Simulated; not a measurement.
# Ni2Si2Nb2, a composed functional: a self-consistent calculation at fixed positions

Program: an electronic-structure code (development build), plane waves with its own PAW datasets. The cell is a known structure type with other elements put in, at an estimated volume. It was generated, and needn't be a real material.

## Input

Lengths are in Å, energies in eV and positions fractional. Keys for the starting density, mixing and convergence are left out.

```yaml
crystal:
  lattice:
    - [3.532368, 0.0, 0.0]
    - [1.766184, -7.269025, 0.0]
    - [0.0, 0.0, -3.366991]
  atoms:
    - { symbol: Ni, position: [0.293, 0.414, 0.75] }
    - { symbol: Ni, position: [0.707, 0.586, 0.25] }
    - { symbol: Si, position: [0.46, 0.08, 0.75] }
    - { symbol: Si, position: [0.54, 0.92, 0.25] }
    - { symbol: Nb, position: [0.099, 0.802, 0.75] }
    - { symbol: Nb, position: [0.901, 0.198, 0.25] }
kpoints:
  mp_grid: { grid: [5, 3, 5], shift: [0.0, 0.0, 0.5] }
magnetization:
  spin_polarized: false
scf:
  occupations: { method: fermi_dirac }
  lower_state_search: "off"
hamiltonian:
  pseudopotentials: { kind: paw }
  xc:
    exchange: { pbe: { weight: 1.0, kappa: 0.857, mu: 0.1151 } }
    correlation: lda
basis:
  ecutwfc: 420
```

## Result

- Free energy: -21972.8958 eV per cell, -3662.1493 eV per atom (its zero depends on the PAW datasets)
- Energy extrapolated to zero smearing: -21972.8246 eV per cell
- Valence electrons: 70
- k-points at the start of the run: 24
- Spin: not polarised

Electrons near each atom are the smooth valence density's integral over a sphere (radii in Å: Ni 1.38, Si 1.40, Nb 1.40). The spheres may overlap, only waves up to 11 Å⁻¹ are summed, and the values aren't ionic charges.

| Atom | Electrons |
|---|---|
| Ni 1 | 17.50 |
| Ni 2 | 17.50 |
| Si 3 | 4.60 |
| Si 4 | 4.60 |
| Nb 5 | 11.45 |
| Nb 6 | 11.45 |

Long-wave Fourier components of the smooth valence density, as its integral over the cell times exp(-iG·r), in electrons:

| h k l | d, Å | Re | Im |
|---|---|---|---|
| 0 1 0 | 7.269 | -16.2 | 0.00 |
| 0 2 0 | 3.635 | 2.86 | 0.00 |
| 1 0 0 | 3.433 | 1.91 | 0.00 |
| 1 1 0 | 3.433 | 1.91 | 0.00 |
| 0 1 1 | 3.055 | 2.23 | 0.00 |
| 0 1 -1 | 3.055 | -2.23 | 0.00 |
| 1 2 0 | 2.854 | 14.1 | 0.00 |
| 1 -1 0 | 2.854 | 14.1 | 0.00 |
| 0 2 1 | 2.470 | -27.2 | 0.00 |
| 0 2 -1 | 2.470 | 27.2 | 0.00 |
| 0 3 0 | 2.423 | -7.20 | 0.00 |
| 1 0 1 | 2.404 | 29.2 | 0.00 |
| 1 0 -1 | 2.404 | -29.2 | 0.00 |
| 1 1 1 | 2.404 | -29.2 | 0.00 |

This state isn't known to be the ground state.
